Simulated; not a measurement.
# Hg2Cs2LaYSe6, r2SCAN: a self-consistent calculation at fixed positions

Program: an electronic-structure code (development build), plane waves with its own PAW datasets. The cell is a crystal's, with a point defect. It was generated, and needn't be a real material.

## Input

Lengths are in Å, energies in eV and positions fractional. Keys for the starting density, mixing and convergence are left out.

```yaml
crystal:
  lattice:
    - [4.248353, 0.108966, -0.020498]
    - [1.91981, -8.204198, -0.016717]
    - [0.053383, -0.008982, -11.470996]
  atoms:
    - { symbol: Hg, position: [0.483251, 0.105309, 0.738903] }
    - { symbol: Hg, position: [0.60962, 0.880177, 0.241236] }
    - { symbol: Cs, position: [0.7902, 0.512382, 0.775563] }
    - { symbol: Cs, position: [0.284152, 0.509397, 0.26236] }
    - { symbol: La, position: [0.08147, 0.965001, 0.011825] }
    - { symbol: "Y", position: [0.023761, 0.942926, 0.494103] }
    - { symbol: Se, position: [0.360562, 0.288657, 0.973291] }
    - { symbol: Se, position: [0.589068, 0.762917, 0.454813] }
    - { symbol: Se, position: [0.659654, 0.788652, 0.054567] }
    - { symbol: Se, position: [0.353015, 0.295568, 0.529013] }
    - { symbol: Se, position: [0.062228, 0.840829, 0.724292] }
    - { symbol: Se, position: [0.942498, 0.143893, 0.285312] }
kpoints:
  mp_grid: { grid: [4, 2, 2], shift: [0.0, 0.0, 0.5] }
magnetization:
  spin_polarized: false
scf:
  occupations: { method: gaussian, width: 0.0156 }
  lower_state_search: "off"
hamiltonian:
  pseudopotentials: { kind: paw }
  xc: r2scan
basis:
  ecutwfc: 500
```

## Result

- Free energy: -82033.0883 eV per cell, -6836.0907 eV per atom (its zero depends on the PAW datasets)
- Energy extrapolated to zero smearing: -82033.0883 eV per cell
- Valence electrons: 176
- k-points at the start of the run: 8
- Spin: not polarised

Electrons near each atom are the smooth valence density's integral over a sphere (radii in Å: Hg 1.40, Cs 1.40, La 1.40, Y 1.40, Se 1.40). The spheres may overlap, only waves up to 11 Å⁻¹ are summed, and the values aren't ionic charges.

| Atom | Electrons |
|---|---|
| Hg 1 | 18.42 |
| Hg 2 | 18.75 |
| Cs 3 | 6.69 |
| Cs 4 | 6.68 |
| La 5 | 8.25 |
| Y 6 | 8.83 |
| Se 7 | 14.88 |
| Se 8 | 15.22 |
| Se 9 | 15.56 |
| Se 10 | 14.83 |
| Se 11 | 15.01 |
| Se 12 | 14.93 |

Long-wave Fourier components of the smooth valence density, as its integral over the cell times exp(-iG·r), in electrons:

| h k l | d, Å | Re | Im |
|---|---|---|---|
| 0 0 1 | 11.471 | -6.05 | -5.11 |
| 0 1 0 | 8.251 | 45.7 | 8.72 |
| 0 1 1 | 6.704 | 12.2 | -3.97 |
| 0 1 -1 | 6.692 | -15.1 | 3.70 |
| 0 0 2 | 5.735 | -6.78 | -2.06 |
| 0 1 2 | 4.714 | -9.37 | -8.15 |
| 0 1 -2 | 4.705 | -26.6 | 3.86 |
| 1 0 0 | 4.161 | -24.8 | 1.23 |
| 0 2 0 | 4.125 | -30.0 | 26.6 |
| 1 1 0 | 4.061 | -29.5 | 13.8 |
| 1 0 1 | 3.923 | 18.0 | 4.34 |
| 1 0 -1 | 3.901 | -22.1 | 2.86 |
| 0 2 1 | 3.884 | 9.16 | 6.50 |
| 0 2 -1 | 3.880 | -3.90 | 0.11 |

This state isn't known to be the ground state.
